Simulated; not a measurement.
# Si2Mo2PrC, LC-ωPBE: a self-consistent calculation at fixed positions

Program: an electronic-structure code (development build), plane waves with its own PAW datasets. The cell matches entry 8102954 of the Crystallography Open Database, at 1.025 times its volume per atom.

## Input

Lengths are in Å, energies in eV and positions fractional. Keys for the starting density, mixing and convergence are left out.

```yaml
crystal:
  lattice:
    - [4.249076, 0.0, 0.0]
    - [0.0, 4.249076, 0.0]
    - [0.0, 0.0, 5.454454]
  atoms:
    - { symbol: Si, position: [0.5, 0.5, 0.2788] }
    - { symbol: Si, position: [0.5, 0.5, 0.7212] }
    - { symbol: Mo, position: [0.0, 0.5, 0.0] }
    - { symbol: Mo, position: [0.5, 0.0, 0.0] }
    - { symbol: Pr, position: [0.0, 0.0, 0.5] }
    - { symbol: C, position: [0.0, 0.0, 0.0] }
kpoints:
  mp_grid: { grid: [3, 3, 2], shift: [0, 0, 0] }
magnetization:
  spin_polarized: false
scf:
  occupations: { method: gaussian, width: 0.1148 }
hamiltonian:
  pseudopotentials: { kind: paw }
  xc: lc_wpbe
basis:
  ecutwfc: 420
```

## Result

The hybrid ran on the mesh above. Its free energy and density were then corrected to a 4×4×4 mesh, by adding the change that a PBE run showed between the two meshes.

- Free energy: -18363.8178 eV per cell, -3060.6363 eV per atom (its zero depends on the PAW datasets)
- Valence electrons: 53
- Spin: not polarised

Electrons near each atom are the smooth valence density's integral over a sphere (radii in Å: Si 1.40, Mo 1.40, Pr 1.40, C 1.06). The spheres may overlap, only waves up to 11 Å⁻¹ are summed, and the values aren't ionic charges.

| Atom | Electrons |
|---|---|
| Si 1 | 3.62 |
| Si 2 | 3.62 |
| Mo 3 | 12.86 |
| Mo 4 | 12.84 |
| Pr 5 | 10.29 |
| C 6 | 3.96 |

Long-wave Fourier components of the smooth valence density, as its integral over the cell times exp(-iG·r), in electrons:

| h k l | d, Å | Re | Im |
|---|---|---|---|
| 0 0 1 | 5.455 | 15.7 | 0.00 |
| 0 1 0 | 4.249 | 6.91 | 0.00 |
| 1 0 0 | 4.249 | 6.93 | 0.00 |
| 0 1 1 | 3.352 | -3.31 | 0.00 |
| 0 1 -1 | 3.352 | -3.31 | 0.00 |
| 1 0 1 | 3.352 | -3.30 | 0.00 |
| 1 0 -1 | 3.352 | -3.30 | 0.00 |
| 1 1 0 | 3.005 | -5.32 | 0.00 |
| 1 -1 0 | 3.005 | -5.32 | 0.00 |
| 0 0 2 | 2.727 | 18.8 | 0.00 |
| 1 1 1 | 2.632 | -15.8 | 0.00 |
| 1 1 -1 | 2.632 | -15.8 | 0.00 |
| 1 -1 1 | 2.632 | -15.8 | 0.00 |
| 1 -1 -1 | 2.632 | -15.8 | 0.00 |

A later search on this cell and these settings reached a state 58 meV per atom lower, so the state above isn't the ground state.
